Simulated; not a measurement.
# Mn2DySi2, r2SCAN +U with spin-orbit coupling: a self-consistent calculation at fixed positions

Program: an electronic-structure code (development build), plane waves with its own PAW datasets. The cell is strained, with displaced atoms. It was generated, and needn't be a real material.

## Input

Lengths are in Å, energies in eV and positions fractional. Keys for the starting density, mixing and convergence are left out.

```yaml
crystal:
  lattice:
    - [-0.011818, 3.894356, 0.000634]
    - [3.917913, -0.011818, -0.019451]
    - [1.978976, 1.940424, -5.289972]
  atoms:
    - { symbol: Mn, position: [0.739828, 0.21079, 0.53769], spin: 4.5, spin_axis: [0.33137, 0.32492, -0.88579] }
    - { symbol: Mn, position: [0.223367, 0.809449, 0.465739], spin: 4.5, spin_axis: [0.33137, 0.32492, -0.88579] }
    - { symbol: Dy, position: [0.966728, 0.007943, 0.014727], spin: 5, spin_axis: [0.33137, 0.32492, -0.88579] }
    - { symbol: Si, position: [0.347031, 0.405254, 0.245634] }
    - { symbol: Si, position: [0.694867, 0.61401, 0.761675] }
kpoints:
  mp_grid: { grid: [5, 5, 4], shift: [0.5, 0.5, 0.0] }
magnetization:
  noncollinear: true
  spin_orbit: true
scf:
  occupations: { method: gaussian, width: 0.0913 }
hamiltonian:
  pseudopotentials: { kind: paw_fr }
  xc: r2scan
  hubbard:
    sites:
      - { species: Dy, l: f, u: 6.56, j: 0.54 }
      - { species: Mn, l: d, u: 5.58, j: 0.82 }
    projectors: all-electron-ortho-atomic
basis:
  ecutwfc: 500
```

## Result

- Free energy: -19678.0864 eV per cell, -3935.6173 eV per atom (its zero depends on the PAW datasets)
- Energy extrapolated to zero smearing: -19678.0827 eV per cell
- Valence electrons: 58
- k-points at the start of the run: 100
- Spin: spinor wavefunctions
- Total spin moment of the cell: about (4.3, 4.2, -11.4) μB

Electrons near each atom are the smooth valence density's integral over a sphere (radii in Å: Mn 1.40, Dy 1.40, Si 1.40). The spheres may overlap, only waves up to 11 Å⁻¹ are summed, and the values aren't ionic charges. The spin moments are the program's own, under a smooth weight round each atom that overlaps its neighbours', so an atom can show some of a neighbour's spin and they needn't add up to the total.

| Atom | Electrons | Spin moment (x, y, z), μB |
|---|---|---|
| Mn 1 | 14.68 | 1.27, 1.24, -3.39 |
| Mn 2 | 14.84 | 1.23, 1.21, -3.29 |
| Dy 3 | 17.82 | 1.59, 1.56, -4.26 |
| Si 4 | 3.89 | 0.00, 0.00, 0.01 |
| Si 5 | 3.97 | 0.00, 0.00, -0.01 |

Eigenvalues of the Hubbard occupation matrices (spin and orbital together):

- Mn 1 3d: 0.06 0.07 0.13 0.15 0.20 0.95 0.96 0.97 0.98 0.98
- Mn 2 3d: 0.07 0.09 0.13 0.20 0.24 0.95 0.95 0.97 0.98 0.98
- Dy 3 4f: 0.00 0.00 0.00 0.01 0.01 1.00 1.00 1.00 1.00 1.00 1.00 1.00 1.00 1.00

Long-wave Fourier components of the smooth valence density, as the integral over the cell of the density times exp(-iG·r), in electrons:

| h k l | d, Å | Re | Im |
|---|---|---|---|
| 0 0 1 | 5.280 | -8.60 | -1.28 |
| 0 1 1 | 3.685 | 9.88 | -1.72 |
| 0 1 0 | 3.661 | 18.5 | -0.97 |
| 1 0 0 | 3.654 | 13.5 | 3.32 |
| 1 0 1 | 3.654 | 4.59 | 1.53 |
| 1 -1 0 | 2.770 | -5.22 | -0.41 |
| 1 1 1 | 2.754 | -6.36 | -0.40 |
| 0 0 2 | 2.640 | 26.6 | -2.37 |
| 0 1 2 | 2.631 | 9.33 | -2.50 |
| 1 0 -1 | 2.612 | 15.1 | 3.55 |
| 1 0 2 | 2.611 | 20.8 | 0.99 |
| 0 1 -1 | 2.606 | 2.30 | 0.96 |
| 1 -1 -1 | 2.461 | 27.0 | 7.04 |
| 1 1 2 | 2.448 | 28.4 | 0.21 |

This state isn't known to be the ground state. An open f shell has many self-consistent states, and a run often ends in a higher one.
